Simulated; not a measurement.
# PbBi2, r2SCAN: a self-consistent calculation at fixed positions

Program: an electronic-structure code (development build), plane waves with its own PAW datasets. The cell is a known structure type with other elements put in, at an estimated volume. It was generated, and needn't be a real material.

## Input

Lengths are in Å, energies in eV and positions fractional. Keys for the starting density, mixing and convergence are left out.

```yaml
crystal:
  lattice:
    - [0.0, 3.628283, 3.628283]
    - [3.628283, 0.0, 3.628283]
    - [3.628283, 3.628283, 0.0]
  atoms:
    - { symbol: Pb, position: [0.0, 0.0, 0.0] }
    - { symbol: Bi, position: [0.25, 0.25, 0.25] }
    - { symbol: Bi, position: [0.75, 0.75, 0.75] }
kpoints:
  mp_grid: { grid: [4, 4, 4], shift: [0.0, 0.0, 0.0] }
magnetization:
  spin_polarized: false
scf:
  occupations: { method: fermi_dirac }
  lower_state_search: "off"
hamiltonian:
  pseudopotentials: { kind: paw }
  xc: r2scan
basis:
  ecutwfc: 500
```

## Result

- Free energy: -36741.9146 eV per cell, -12247.3049 eV per atom (its zero depends on the PAW datasets)
- Energy extrapolated to zero smearing: -36741.8766 eV per cell
- Valence electrons: 44
- k-points at the start of the run: 8
- Spin: not polarised

Electrons near each atom are the smooth valence density's integral over a sphere (radii in Å: Pb 1.40, Bi 1.40). The spheres may overlap, only waves up to 11 Å⁻¹ are summed, and the values aren't ionic charges.

| Atom | Electrons |
|---|---|
| Pb 1 | 12.12 |
| Bi 2 | 12.82 |
| Bi 3 | 12.82 |

Long-wave Fourier components of the smooth valence density, as its integral over the cell times exp(-iG·r), in electrons:

| h k l | d, Å | Re | Im |
|---|---|---|---|
| 0 1 0 | 4.190 | 9.84 | 0.00 |
| 1 0 0 | 4.190 | 9.84 | 0.00 |
| 1 1 1 | 4.190 | 9.84 | 0.00 |
| 0 0 1 | 4.190 | 9.84 | 0.00 |
| 0 1 1 | 3.628 | -9.96 | 0.00 |
| 1 0 1 | 3.628 | -9.96 | 0.00 |
| 1 1 0 | 3.628 | -9.96 | 0.00 |
| 1 1 2 | 2.566 | 19.3 | 0.00 |
| 1 2 1 | 2.566 | 19.3 | 0.00 |
| 1 -1 0 | 2.566 | 19.3 | 0.00 |
| 2 1 1 | 2.566 | 19.3 | 0.00 |
| 0 1 -1 | 2.566 | 19.3 | 0.00 |
| 1 0 -1 | 2.566 | 19.3 | 0.00 |
| 0 1 2 | 2.188 | 4.91 | 0.00 |

This state isn't known to be the ground state.
